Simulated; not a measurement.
# AuTi, PBEsol: a self-consistent calculation at fixed positions

Program: an electronic-structure code (development build), plane waves with its own PAW datasets. The cell is a known structure type with other elements put in, at an estimated volume. It was generated, and needn't be a real material.

## Input

Lengths are in Å, energies in eV and positions fractional. Keys for the starting density, mixing and convergence are left out.

```yaml
crystal:
  lattice:
    - [2.838714, 0.0, 0.0]
    - [0.0, 2.838714, 0.0]
    - [0.0, 0.0, 3.98809]
  atoms:
    - { symbol: Au, position: [0.0, 0.0, 0.0] }
    - { symbol: Ti, position: [0.5, 0.5, 0.5] }
kpoints:
  mp_grid: { grid: [6, 6, 5], shift: [0.0, 0.0, 0.0] }
magnetization:
  spin_polarized: false
scf:
  occupations: { method: fermi_dirac }
  lower_state_search: "off"
hamiltonian:
  pseudopotentials: { kind: paw }
  xc: pbesol
basis:
  ecutwfc: 420
```

## Result

- Free energy: -15481.8571 eV per cell, -7740.9285 eV per atom (its zero depends on the PAW datasets)
- Energy extrapolated to zero smearing: -15481.8206 eV per cell
- Valence electrons: 31
- k-points at the start of the run: 30
- Spin: not polarised

Electrons near each atom are the smooth valence density's integral over a sphere (radii in Å: Au 1.40, Ti 1.40). The spheres may overlap, only waves up to 11 Å⁻¹ are summed, and the values aren't ionic charges.

| Atom | Electrons |
|---|---|
| Au 1 | 18.09 |
| Ti 2 | 10.96 |

Long-wave Fourier components of the smooth valence density, as the integral over the cell of the density times exp(-iG·r), in electrons:

| h k l | d, Å | Re | Im |
|---|---|---|---|
| 0 0 1 | 3.988 | 5.43 | 0.00 |
| 0 1 0 | 2.839 | 4.21 | 0.00 |
| 1 0 0 | 2.839 | 4.21 | 0.00 |
| 0 1 1 | 2.313 | 14.4 | 0.00 |
| 0 1 -1 | 2.313 | 14.4 | 0.00 |
| 1 0 1 | 2.313 | 14.4 | 0.00 |
| 1 0 -1 | 2.313 | 14.4 | 0.00 |
| 1 1 0 | 2.007 | 11.8 | 0.00 |
| 1 -1 0 | 2.007 | 11.8 | 0.00 |
| 0 0 2 | 1.994 | 11.8 | 0.00 |
| 1 1 1 | 1.793 | 1.55 | 0.00 |
| 1 1 -1 | 1.793 | 1.55 | 0.00 |
| 1 -1 1 | 1.793 | 1.55 | 0.00 |
| 1 -1 -1 | 1.793 | 1.55 | 0.00 |

This state isn't known to be the ground state.
